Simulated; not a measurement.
# Ti2As2Si2, a composed functional: a self-consistent calculation at fixed positions

Program: an electronic-structure code (development build), plane waves with its own PAW datasets. The cell is a known structure type with other elements put in, at an estimated volume. It was generated, and needn't be a real material.

## Input

Lengths are in Å, energies in eV and positions fractional. Keys for the starting density, mixing and convergence are left out.

```yaml
crystal:
  lattice:
    - [0.0, 4.80058, 0.0]
    - [3.267698, 0.0, 0.0]
    - [1.633849, 2.40029, -5.850395]
  atoms:
    - { symbol: Ti, position: [0.11847, 0.61847, 0.76306] }
    - { symbol: Ti, position: [0.88153, 0.38153, 0.23694] }
    - { symbol: As, position: [0.25672, 0.0, 0.0] }
    - { symbol: As, position: [0.74328, 0.0, 0.0] }
    - { symbol: Si, position: [0.29073, 0.29073, 0.41854] }
    - { symbol: Si, position: [0.70927, 0.70927, 0.58146] }
kpoints:
  mp_grid: { grid: [3, 4, 2], shift: [0, 0, 0] }
magnetization:
  spin_polarized: false
scf:
  occupations: { method: cold, width: 0.0142 }
hamiltonian:
  pseudopotentials: { kind: paw }
  xc:
    exchange: pbe
    correlation: pbe
    exx: { coeff: 0.323, omega: 0.106 }
basis:
  ecutwfc: 420
```

## Result

The hybrid ran on the mesh above. Its free energy and density were then corrected to a 4×6×3 mesh, by adding the change that a PBE run showed between the two meshes.

- Free energy: -15985.6891 eV per cell, -2664.2815 eV per atom (its zero depends on the PAW datasets)
- Valence electrons: 62
- k-points at the start of the run: 14
- Spin: not polarised

Electrons near each atom are the smooth valence density's integral over a sphere (radii in Å: Ti 1.40, As 1.40, Si 1.40). The spheres may overlap, only waves up to 11 Å⁻¹ are summed, and the values aren't ionic charges.

| Atom | Electrons |
|---|---|
| Ti 1 | 11.43 |
| Ti 2 | 11.43 |
| As 3 | 14.69 |
| As 4 | 14.69 |
| Si 5 | 3.23 |
| Si 6 | 3.23 |

Long-wave Fourier components of the smooth valence density, as its integral over the cell times exp(-iG·r), in electrons:

| h k l | d, Å | Re | Im |
|---|---|---|---|
| 0 0 1 | 5.850 | 23.3 | 0.00 |
| 1 0 0 | 4.441 | 11.6 | 0.00 |
| 1 0 1 | 4.441 | 11.6 | 0.00 |
| 0 1 0 | 3.147 | 8.96 | 0.00 |
| 0 1 1 | 3.147 | 8.98 | 0.00 |
| 1 0 2 | 3.027 | -8.37 | 0.00 |
| 1 0 -1 | 3.027 | -8.37 | 0.00 |
| 0 0 2 | 2.925 | 6.67 | 0.00 |
| 1 1 1 | 2.701 | -12.6 | 0.00 |
| 1 -1 0 | 2.701 | -12.6 | 0.00 |
| 0 1 2 | 2.505 | 25.7 | 0.00 |
| 0 1 -1 | 2.505 | 25.7 | 0.00 |
| 1 1 0 | 2.453 | -2.55 | 0.00 |
| 1 1 2 | 2.453 | -2.55 | 0.00 |

This state isn't known to be the ground state.
